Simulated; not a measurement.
# YOs3, PBE: a self-consistent calculation at fixed positions

Program: an electronic-structure code (development build), plane waves with its own PAW datasets. The cell is a known structure type with other elements put in, at an estimated volume. It was generated, and needn't be a real material.

## Input

Lengths are in Å, energies in eV and positions fractional. Keys for the starting density, mixing and convergence are left out.

```yaml
crystal:
  lattice:
    - [4.047001, 0.0, 0.0]
    - [0.0, 4.047001, 0.0]
    - [0.0, 0.0, 4.047001]
  atoms:
    - { symbol: "Y", position: [0.0, 0.0, 0.0] }
    - { symbol: Os, position: [0.0, 0.5, 0.5] }
    - { symbol: Os, position: [0.5, 0.0, 0.5] }
    - { symbol: Os, position: [0.5, 0.5, 0.0] }
kpoints:
  mp_grid: { grid: [5, 5, 5], shift: [0.0, 0.0, 0.0] }
magnetization:
  spin_polarized: false
scf:
  occupations: { method: fermi_dirac, width: 0.017 }
  lower_state_search: "off"
hamiltonian:
  pseudopotentials: { kind: paw }
  xc: pbe
basis:
  ecutwfc: 420
```

## Result

- Free energy: -38000.5955 eV per cell, -9500.1489 eV per atom (its zero depends on the PAW datasets)
- Energy extrapolated to zero smearing: -38000.5931 eV per cell
- Valence electrons: 59
- k-points at the start of the run: 10
- Spin: not polarised

Electrons near each atom are the smooth valence density's integral over a sphere (radii in Å: Y 1.40, Os 1.40). The spheres may overlap, only waves up to 11 Å⁻¹ are summed, and the values aren't ionic charges.

| Atom | Electrons |
|---|---|
| Y 1 | 9.46 |
| Os 2 | 14.86 |
| Os 3 | 14.86 |
| Os 4 | 14.86 |

Long-wave Fourier components of the smooth valence density, as its integral over the cell times exp(-iG·r), in electrons:

| h k l | d, Å | Re | Im |
|---|---|---|---|
| 0 0 1 | 4.047 | -4.38 | 0.00 |
| 0 1 0 | 4.047 | -4.38 | 0.00 |
| 1 0 0 | 4.047 | -4.38 | 0.00 |
| 0 1 1 | 2.862 | -3.62 | 0.00 |
| 0 1 -1 | 2.862 | -3.62 | 0.00 |
| 1 0 1 | 2.862 | -3.62 | 0.00 |
| 1 0 -1 | 2.862 | -3.62 | 0.00 |
| 1 1 0 | 2.862 | -3.62 | 0.00 |
| 1 -1 0 | 2.862 | -3.62 | 0.00 |
| 1 1 1 | 2.337 | 23.6 | 0.00 |
| 1 1 -1 | 2.337 | 23.6 | 0.00 |
| 1 -1 1 | 2.337 | 23.6 | 0.00 |
| 1 -1 -1 | 2.337 | 23.6 | 0.00 |
| 0 0 2 | 2.023 | 18.4 | 0.00 |

This state isn't known to be the ground state.
